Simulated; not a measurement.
# Ru2B4, PBE: a self-consistent calculation at fixed positions

Program: an electronic-structure code (development build), plane waves with its own PAW datasets. The cell is disordered. It was generated, and needn't be a real material.

## Input

Lengths are in Å, energies in eV and positions fractional. Keys for the starting density, mixing and convergence are left out.

```yaml
crystal:
  lattice:
    - [3.508712, -0.371653, -0.064438]
    - [-0.085384, 3.776315, -0.493716]
    - [0.297972, 0.579936, 4.142141]
  atoms:
    - { symbol: Ru, position: [0.268844, 0.820857, 0.184645] }
    - { symbol: Ru, position: [0.585123, 0.354962, 0.883492] }
    - { symbol: B, position: [0.328224, 0.325696, 0.414453] }
    - { symbol: B, position: [0.040096, 0.072483, 0.710599] }
    - { symbol: B, position: [0.130211, 0.62452, 0.706125] }
    - { symbol: B, position: [0.74318, 0.639412, 0.437317] }
kpoints:
  mp_grid: { grid: [5, 5, 4], shift: [0.0, 0.5, 0.5] }
magnetization:
  spin_polarized: false
scf:
  occupations: { method: fermi_dirac }
  lower_state_search: "off"
hamiltonian:
  pseudopotentials: { kind: paw }
  xc: pbe
basis:
  ecutwfc: 420
```

## Result

- Free energy: -12378.7767 eV per cell, -2063.1294 eV per atom (its zero depends on the PAW datasets)
- Energy extrapolated to zero smearing: -12378.7352 eV per cell
- Valence electrons: 44
- k-points at the start of the run: 50
- Spin: not polarised

Electrons near each atom are the smooth valence density's integral over a sphere (radii in Å: Ru 1.40, B 1.15). The spheres may overlap, only waves up to 11 Å⁻¹ are summed, and the values aren't ionic charges.

| Atom | Electrons |
|---|---|
| Ru 1 | 15.78 |
| Ru 2 | 15.81 |
| B 3 | 3.43 |
| B 4 | 3.15 |
| B 5 | 3.44 |
| B 6 | 3.18 |

Long-wave Fourier components of the smooth valence density, as its integral over the cell times exp(-iG·r), in electrons:

| h k l | d, Å | Re | Im |
|---|---|---|---|
| 0 0 1 | 4.190 | 9.31 | -0.95 |
| 0 1 0 | 3.780 | -3.73 | 1.51 |
| 1 0 0 | 3.499 | -8.81 | -6.71 |
| 0 1 1 | 2.824 | 10.5 | -8.54 |
| 0 1 -1 | 2.789 | -13.1 | 4.47 |
| 1 -1 0 | 2.744 | -5.19 | -12.0 |
| 1 0 1 | 2.739 | -16.0 | -2.01 |
| 1 0 -1 | 2.635 | 3.93 | 1.96 |
| 1 1 0 | 2.421 | 13.1 | -0.75 |
| 1 -1 1 | 2.319 | -0.90 | 0.39 |
| 1 -1 -1 | 2.273 | -5.47 | -11.6 |
| 1 1 1 | 2.129 | 2.37 | 0.14 |
| 0 0 2 | 2.095 | -4.09 | 2.10 |
| 1 1 -1 | 2.065 | 11.3 | 0.45 |

This state isn't known to be the ground state.
